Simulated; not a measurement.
# Mg4Se4, a composed functional: a self-consistent calculation at fixed positions

Program: an electronic-structure code (development build), plane waves with its own PAW datasets. The cell is a known structure type with other elements put in, at an estimated volume, with no exact symmetry. It was generated, and needn't be a real material.

## Input

Lengths are in Å, energies in eV and positions fractional. Keys for the starting density, mixing and convergence are left out.

```yaml
crystal:
  lattice:
    - [-2.7062385, 5.36816435, 2.71674967]
    - [2.57819434, -2.66760371, 5.27249725]
    - [2.6959801, 2.70024047, -0.04257499]
  atoms:
    - { symbol: Mg, position: [0.974984, 0.992527, 0.020849] }
    - { symbol: Mg, position: [0.968491, 0.49442, 0.513175] }
    - { symbol: Mg, position: [0.507284, 0.757381, 0.739596] }
    - { symbol: Mg, position: [0.547242, 0.273104, 0.170366] }
    - { symbol: Se, position: [0.21114, 0.357897, 0.857333] }
    - { symbol: Se, position: [0.203391, 0.867998, 0.370028] }
    - { symbol: Se, position: [0.75183, 0.1504, 0.601179] }
    - { symbol: Se, position: [0.75118, 0.639411, 0.155676] }
kpoints:
  mp_grid: { grid: [3, 3, 5], shift: [0.5, 0.0, 0.5] }
magnetization:
  spin_polarized: false
scf:
  occupations: { method: fermi_dirac }
  lower_state_search: "off"
hamiltonian:
  pseudopotentials: { kind: paw }
  xc: { exchange: { pbe: 0.68, b88: 0.32 }, correlation: lyp }
basis:
  ecutwfc: 420
```

## Result

- Free energy: -29599.8220 eV per cell, -3699.9778 eV per atom (its zero depends on the PAW datasets)
- Energy extrapolated to zero smearing: -29599.8220 eV per cell
- Valence electrons: 104
- k-points at the start of the run: 23
- Spin: not polarised

Electrons near each atom are the smooth valence density's integral over a sphere (radii in Å: Mg 1.40, Se 1.40). The spheres may overlap, only waves up to 11 Å⁻¹ are summed, and the values aren't ionic charges.

| Atom | Electrons |
|---|---|
| Mg 1 | 9.22 |
| Mg 2 | 9.22 |
| Mg 3 | 8.87 |
| Mg 4 | 9.05 |
| Se 5 | 15.22 |
| Se 6 | 15.25 |
| Se 7 | 15.40 |
| Se 8 | 15.40 |

Long-wave Fourier components of the smooth valence density, as its integral over the cell times exp(-iG·r), in electrons:

| h k l | d, Å | Re | Im |
|---|---|---|---|
| 0 1 0 | 6.357 | -1.00 | -1.06 |
| 1 0 0 | 6.244 | 8.20 | 6.98 |
| 1 -1 0 | 4.875 | -0.49 | -1.92 |
| 1 1 0 | 4.127 | 3.24 | -1.87 |
| 0 0 1 | 3.660 | -0.66 | -1.73 |
| 1 0 1 | 3.637 | 1.65 | -3.52 |
| 1 -1 1 | 3.254 | -3.39 | -2.81 |
| 0 1 1 | 3.212 | 7.22 | -3.75 |
| 0 2 0 | 3.179 | -8.74 | 4.37 |
| 0 1 -1 | 3.134 | -17.5 | -0.85 |
| 2 0 0 | 3.122 | -15.4 | -10.9 |
| 1 1 1 | 3.068 | -13.8 | -3.76 |
| 1 -2 0 | 3.043 | -15.1 | -6.30 |
| 2 -1 0 | 3.006 | 2.94 | -3.43 |

This state isn't known to be the ground state.
